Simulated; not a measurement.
# Se4I4Sb4, PBEsol with spin-orbit coupling: a self-consistent calculation at fixed positions

Program: an electronic-structure code (development build), plane waves with its own PAW datasets. The cell is a known structure type with other elements put in, at an estimated volume. It was generated, and needn't be a real material.

## Input

Lengths are in Å, energies in eV and positions fractional. Keys for the starting density, mixing and convergence are left out.

```yaml
crystal:
  lattice:
    - [8.656052, 0.0, 0.0]
    - [0.0, 10.239476, 0.0]
    - [0.0, 0.0, 4.169683]
  atoms:
    - { symbol: Se, position: [0.825, 0.08, 0.25] }
    - { symbol: Se, position: [0.175, 0.92, 0.75] }
    - { symbol: Se, position: [0.325, 0.42, 0.25] }
    - { symbol: Se, position: [0.675, 0.58, 0.75] }
    - { symbol: I, position: [0.515, 0.835, 0.25] }
    - { symbol: I, position: [0.485, 0.165, 0.75] }
    - { symbol: I, position: [0.015, 0.665, 0.25] }
    - { symbol: I, position: [0.985, 0.335, 0.75] }
    - { symbol: Sb, position: [0.12, 0.145, 0.25] }
    - { symbol: Sb, position: [0.88, 0.855, 0.75] }
    - { symbol: Sb, position: [0.62, 0.355, 0.25] }
    - { symbol: Sb, position: [0.38, 0.645, 0.75] }
kpoints:
  mp_grid: { grid: [2, 2, 4], shift: [0.5, 0.0, 0.5] }
magnetization:
  noncollinear: true
  spin_orbit: true
scf:
  occupations: { method: fermi_dirac }
hamiltonian:
  pseudopotentials: { kind: paw_fr }
  xc: pbesol
basis:
  ecutwfc: 420
```

## Result

- Free energy: -77082.4020 eV per cell, -6423.5335 eV per atom (its zero depends on the PAW datasets)
- Energy extrapolated to zero smearing: -77082.4002 eV per cell
- Valence electrons: 192
- k-points at the start of the run: 4
- Spin: spinor wavefunctions, with every site's spin moment under 0.01 μB

Electrons near each atom are the smooth valence density's integral over a sphere (radii in Å: Se 1.40, I 1.40, Sb 1.40). The spheres may overlap, only waves up to 11 Å⁻¹ are summed, and the values aren't ionic charges.

| Atom | Electrons |
|---|---|
| Se 1 | 14.84 |
| Se 2 | 14.84 |
| Se 3 | 14.84 |
| Se 4 | 14.84 |
| I 5 | 15.04 |
| I 6 | 15.04 |
| I 7 | 15.04 |
| I 8 | 15.04 |
| Sb 9 | 12.83 |
| Sb 10 | 12.83 |
| Sb 11 | 12.83 |
| Sb 12 | 12.83 |

Long-wave Fourier components of the smooth valence density, as its integral over the cell times exp(-iG·r), in electrons:

| h k l | d, Å | Re | Im |
|---|---|---|---|
| 1 1 0 | 6.611 | 16.2 | 0.00 |
| 1 -1 0 | 6.611 | 16.2 | 0.00 |
| 0 2 0 | 5.120 | -9.06 | 0.00 |
| 1 2 0 | 4.407 | 5.62 | 0.00 |
| 1 -2 0 | 4.407 | -5.62 | 0.00 |
| 2 0 0 | 4.328 | 22.7 | 0.00 |
| 2 1 0 | 3.986 | -5.82 | 0.00 |
| 2 -1 0 | 3.986 | 5.82 | 0.00 |
| 0 1 1 | 3.862 | -15.2 | 0.00 |
| 0 1 -1 | 3.862 | 15.2 | 0.00 |
| 1 1 1 | 3.527 | 22.7 | 0.00 |
| 1 1 -1 | 3.527 | -22.7 | 0.00 |
| 1 -1 1 | 3.527 | 22.7 | 0.00 |
| 1 -1 -1 | 3.527 | -22.7 | 0.00 |

This state isn't known to be the ground state.
